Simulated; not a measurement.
# Cs3MnF6, a composed functional: a self-consistent calculation at fixed positions

Program: an electronic-structure code (development build), plane waves with its own PAW datasets. The cell is a known structure type with other elements put in, then strained and with its atoms displaced. It was generated, and needn't be a real material.

## Input

Lengths are in Å, energies in eV and positions fractional. Keys for the starting density, mixing and convergence are left out.

```yaml
crystal:
  lattice:
    - [0.067702, 4.644896, 4.502262]
    - [4.584481, -0.046908, 4.616873]
    - [4.546258, 4.721283, -0.008685]
  atoms:
    - { symbol: Cs, position: [0.756618, 0.740721, 0.753201] }
    - { symbol: Cs, position: [0.259002, 0.226495, 0.268807] }
    - { symbol: Cs, position: [0.995361, 0.008886, 0.017971] }
    - { symbol: Mn, position: [0.481428, 0.504734, 0.492387] }
    - { symbol: F, position: [0.318308, 0.69125, 0.699996] }
    - { symbol: F, position: [0.675052, 0.326205, 0.689146] }
    - { symbol: F, position: [0.711999, 0.303555, 0.29546] }
    - { symbol: F, position: [0.293766, 0.714543, 0.316703] }
    - { symbol: F, position: [0.699901, 0.693745, 0.288594] }
    - { symbol: F, position: [0.290699, 0.308544, 0.686178] }
kpoints:
  mp_grid: { grid: [4, 4, 4], shift: [0.0, 0.0, 0.5] }
magnetization:
  spin_polarized: false
scf:
  occupations: { method: fermi_dirac }
  lower_state_search: "off"
hamiltonian:
  pseudopotentials: { kind: paw }
  xc: { exchange: r2scan, correlation: pbe }
basis:
  ecutwfc: 500
```

## Result

- Free energy: -25827.7157 eV per cell, -2582.7716 eV per atom (its zero depends on the PAW datasets)
- Energy extrapolated to zero smearing: -25827.5294 eV per cell
- Valence electrons: 84
- k-points at the start of the run: 32
- Spin: not polarised

Electrons near each atom are the smooth valence density's integral over a sphere (radii in Å: Cs 1.40, Mn 1.40, F 0.96). The spheres may overlap, only waves up to 11 Å⁻¹ are summed, and the values aren't ionic charges.

| Atom | Electrons |
|---|---|
| Cs 1 | 6.69 |
| Cs 2 | 6.69 |
| Cs 3 | 6.76 |
| Mn 4 | 17.01 |
| F 5 | 6.80 |
| F 6 | 6.79 |
| F 7 | 6.81 |
| F 8 | 6.84 |
| F 9 | 6.79 |
| F 10 | 6.82 |

Long-wave Fourier components of the smooth valence density, as its integral over the cell times exp(-iG·r), in electrons:

| h k l | d, Å | Re | Im |
|---|---|---|---|
| 0 1 0 | 5.387 | -20.0 | 0.64 |
| 0 0 1 | 5.325 | -20.6 | -1.52 |
| 1 1 1 | 5.316 | -20.4 | -2.37 |
| 1 0 0 | 5.210 | -19.6 | -1.41 |
| 1 0 1 | 4.705 | 23.5 | 2.46 |
| 1 1 0 | 4.562 | 22.4 | -1.30 |
| 0 1 1 | 4.530 | 22.3 | -2.30 |
| 0 1 -1 | 3.320 | 15.6 | 2.35 |
| 1 1 2 | 3.275 | 15.0 | 3.57 |
| 1 2 1 | 3.253 | 14.3 | -1.39 |
| 1 -1 0 | 3.252 | 15.1 | 0.27 |
| 2 1 1 | 3.232 | 14.5 | -1.67 |
| 1 0 -1 | 3.178 | 13.3 | 4.13 |
| 1 -1 1 | 2.841 | -6.23 | 0.00 |

This state isn't known to be the ground state.
